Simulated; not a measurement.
# Ag2CaSe2, HSE06 with spin-orbit coupling: a self-consistent calculation at fixed positions

Program: an electronic-structure code (development build), plane waves with its own PAW datasets. The cell is a known structure type with other elements put in, then strained and with its atoms displaced. It was generated, and needn't be a real material.

## Input

Lengths are in Å, energies in eV and positions fractional. Keys for the starting density, mixing and convergence are left out.

```yaml
crystal:
  lattice:
    - [2.052522, 3.709928, 0.123169]
    - [-1.969882, 3.662215, 0.068173]
    - [0.09105, 0.182894, 6.81574]
  atoms:
    - { symbol: Ag, position: [0.372767, 0.305583, 0.368498] }
    - { symbol: Ag, position: [0.648402, 0.671447, 0.614143] }
    - { symbol: Ca, position: [0.947858, 0.060082, 0.002202] }
    - { symbol: Se, position: [0.281224, 0.395136, 0.760849] }
    - { symbol: Se, position: [0.628678, 0.67122, 0.241524] }
kpoints:
  mp_grid: { grid: [3, 3, 2], shift: [0, 0, 0] }
magnetization:
  noncollinear: true
  spin_orbit: true
scf:
  occupations: { method: fermi_dirac, width: 0.1043 }
hamiltonian:
  pseudopotentials: { kind: paw_fr }
  xc: hse06
basis:
  ecutwfc: 420
```

## Result

The hybrid ran on the mesh above. Its free energy and density were then corrected to a 5×5×3 mesh, by adding the change that a PBE run showed between the two meshes.

- Free energy: -27946.6231 eV per cell, -5589.3246 eV per atom (its zero depends on the PAW datasets)
- Valence electrons: 80
- k-points at the start of the run: 10
- Spin: spinor wavefunctions, with every site's spin moment under 0.01 μB

Electrons near each atom are the smooth valence density's integral over a sphere (radii in Å: Ag 1.40, Ca 1.40, Se 1.40). The spheres may overlap, only waves up to 11 Å⁻¹ are summed, and the values aren't ionic charges.

| Atom | Electrons |
|---|---|
| Ag 1 | 18.31 |
| Ag 2 | 18.28 |
| Ca 3 | 8.49 |
| Se 4 | 15.28 |
| Se 5 | 15.41 |

Long-wave Fourier components of the smooth valence density, as its integral over the cell times exp(-iG·r), in electrons:

| h k l | d, Å | Re | Im |
|---|---|---|---|
| 0 0 1 | 6.807 | -14.5 | -1.47 |
| 1 1 0 | 3.682 | -15.1 | -1.09 |
| 1 0 0 | 3.562 | -22.9 | 0.16 |
| 0 1 0 | 3.497 | -20.7 | 0.05 |
| 0 0 2 | 3.404 | -16.5 | 0.24 |
| 1 1 1 | 3.312 | 9.31 | -0.35 |
| 1 0 1 | 3.221 | 22.7 | 7.16 |
| 1 1 -1 | 3.170 | 17.7 | 1.88 |
| 0 1 1 | 3.113 | 12.1 | -6.78 |
| 0 1 -1 | 3.108 | 11.9 | 1.94 |
| 1 0 -1 | 3.095 | 11.4 | -7.06 |
| 1 1 2 | 2.567 | -10.4 | -2.42 |
| 1 0 2 | 2.522 | 31.4 | 5.00 |
| 0 1 2 | 2.441 | 36.5 | -1.37 |

This state isn't known to be the ground state.
